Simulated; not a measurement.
# SmSbSe4Sn4, PBEsol: a self-consistent calculation at fixed positions

Program: an electronic-structure code (development build), plane waves with its own PAW datasets. The cell is a stack of two films. It was generated, and needn't be a real material.

## Input

Lengths are in Å, energies in eV and positions fractional. Keys for the starting density, mixing and convergence are left out.

```yaml
crystal:
  lattice:
    - [4.224206, 0.012002, 0.004061]
    - [2.101708, -3.635774, 0.005996]
    - [0.018706, -0.021093, 19.433103]
  atoms:
    - { symbol: Sm, position: [0.261321, 0.078225, 0.052477] }
    - { symbol: Sb, position: [0.011365, 0.777966, 0.148624] }
    - { symbol: Se, position: [0.720855, 0.783304, 0.283032] }
    - { symbol: Se, position: [0.347375, 0.423885, 0.671044] }
    - { symbol: Sn, position: [0.010044, 0.131194, 0.335385] }
    - { symbol: Sn, position: [0.672884, 0.806945, 0.731748] }
    - { symbol: Se, position: [0.682151, 0.737337, 0.533116] }
    - { symbol: Se, position: [0.443016, 0.440998, 0.910755] }
    - { symbol: Sn, position: [0.056512, 0.036435, 0.467531] }
    - { symbol: Sn, position: [0.723562, 0.812818, 0.852044] }
kpoints:
  mp_grid: { grid: [5, 5, 1], shift: [0.5, 0.0, 0.0] }
magnetization:
  spin_polarized: false
scf:
  occupations: { method: fermi_dirac, width: 0.1007 }
  lower_state_search: "off"
hamiltonian:
  pseudopotentials: { kind: paw }
  xc: pbesol
basis:
  ecutwfc: 420
```

## Result

- Free energy: -60042.8027 eV per cell, -6004.2803 eV per atom (its zero depends on the PAW datasets)
- Energy extrapolated to zero smearing: -60042.2755 eV per cell
- Valence electrons: 151
- k-points at the start of the run: 13
- Spin: not polarised

Electrons near each atom are the smooth valence density's integral over a sphere (radii in Å: Sm 1.40, Sb 1.40, Se 1.40, Sn 1.40). The spheres may overlap, only waves up to 11 Å⁻¹ are summed, and the values aren't ionic charges.

| Atom | Electrons |
|---|---|
| Sm 1 | 13.72 |
| Sb 2 | 13.14 |
| Se 3 | 15.04 |
| Se 4 | 14.95 |
| Sn 5 | 12.39 |
| Sn 6 | 12.45 |
| Se 7 | 14.91 |
| Se 8 | 15.03 |
| Sn 9 | 12.26 |
| Sn 10 | 12.50 |

Long-wave Fourier components of the smooth valence density, as its integral over the cell times exp(-iG·r), in electrons:

| h k l | d, Å | Re | Im |
|---|---|---|---|
| 0 0 1 | 19.433 | -3.10 | 3.24 |
| 0 0 2 | 9.716 | -4.89 | 4.56 |
| 0 0 3 | 6.478 | -0.62 | 3.13 |
| 0 0 4 | 4.858 | -0.60 | -4.43 |
| 0 0 5 | 3.887 | -53.3 | -2.23 |
| 1 0 0 | 3.663 | -3.73 | 11.6 |
| 1 1 0 | 3.645 | -19.6 | 4.33 |
| 0 1 0 | 3.642 | 12.7 | 27.7 |
| 1 0 1 | 3.600 | -9.63 | -48.3 |
| 1 0 -1 | 3.599 | -8.89 | 20.2 |
| 1 1 1 | 3.584 | -14.8 | 7.18 |
| 0 1 1 | 3.581 | -4.05 | -27.6 |
| 1 1 -1 | 3.581 | 17.0 | 22.3 |
| 0 1 -1 | 3.578 | -5.69 | 19.4 |

This state isn't known to be the ground state.
